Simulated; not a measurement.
# PtBi2S4, PBE: a self-consistent calculation at fixed positions

Program: an electronic-structure code (development build), plane waves with its own PAW datasets. The cell is a known structure type with other elements put in, at an estimated volume. It was generated, and needn't be a real material.

## Input

Lengths are in Å, energies in eV and positions fractional. Keys for the starting density, mixing and convergence are left out.

```yaml
crystal:
  lattice:
    - [3.958144, 0.0, 0.0]
    - [-1.979072, 3.427857, 0.0]
    - [0.0, 0.0, 13.059492]
  atoms:
    - { symbol: Pt, position: [0.0, 0.0, 0.5] }
    - { symbol: Bi, position: [0.3333, 0.6667, 0.2092] }
    - { symbol: Bi, position: [0.6667, 0.3333, 0.7908] }
    - { symbol: S, position: [0.3333, 0.6667, 0.8694] }
    - { symbol: S, position: [0.6667, 0.3333, 0.1306] }
    - { symbol: S, position: [0.3333, 0.6667, 0.3927] }
    - { symbol: S, position: [0.6667, 0.3333, 0.6073] }
kpoints:
  mp_grid: { grid: [5, 5, 2], shift: [0.0, 0.0, 0.0] }
magnetization:
  spin_polarized: false
scf:
  occupations: { method: fermi_dirac, width: 0.142 }
  lower_state_search: "off"
hamiltonian:
  pseudopotentials: { kind: paw }
  xc: pbe
basis:
  ecutwfc: 420
```

## Result

- Free energy: -40921.7816 eV per cell, -5845.9688 eV per atom (its zero depends on the PAW datasets)
- Energy extrapolated to zero smearing: -40921.6377 eV per cell
- Valence electrons: 72
- k-points at the start of the run: 18
- Spin: not polarised

Electrons near each atom are the smooth valence density's integral over a sphere (radii in Å: Pt 1.40, Bi 1.40, S 1.32). The spheres may overlap, only waves up to 11 Å⁻¹ are summed, and the values aren't ionic charges.

| Atom | Electrons |
|---|---|
| Pt 1 | 16.66 |
| Bi 2 | 13.01 |
| Bi 3 | 13.01 |
| S 4 | 5.47 |
| S 5 | 5.47 |
| S 6 | 5.29 |
| S 7 | 5.29 |

Long-wave Fourier components of the smooth valence density, as its integral over the cell times exp(-iG·r), in electrons:

| h k l | d, Å | Re | Im |
|---|---|---|---|
| 0 0 1 | 13.059 | -11.4 | 0.00 |
| 0 0 2 | 6.530 | -4.48 | 0.00 |
| 0 0 3 | 4.353 | -31.4 | 0.00 |
| 1 0 0 | 3.428 | -3.27 | 0.00 |
| 0 1 0 | 3.428 | -3.27 | 0.00 |
| 1 -1 0 | 3.428 | -3.29 | 0.00 |
| 0 1 1 | 3.316 | 0.12 | 0.00 |
| 0 1 -1 | 3.316 | -27.6 | 0.00 |
| 1 0 1 | 3.316 | -27.6 | 0.00 |
| 1 0 -1 | 3.316 | 0.12 | 0.00 |
| 1 -1 1 | 3.316 | 0.11 | 0.00 |
| 1 -1 -1 | 3.316 | -27.6 | 0.00 |
| 0 0 4 | 3.265 | 8.99 | 0.00 |
| 1 0 2 | 3.035 | 20.0 | 0.00 |

This state isn't known to be the ground state.
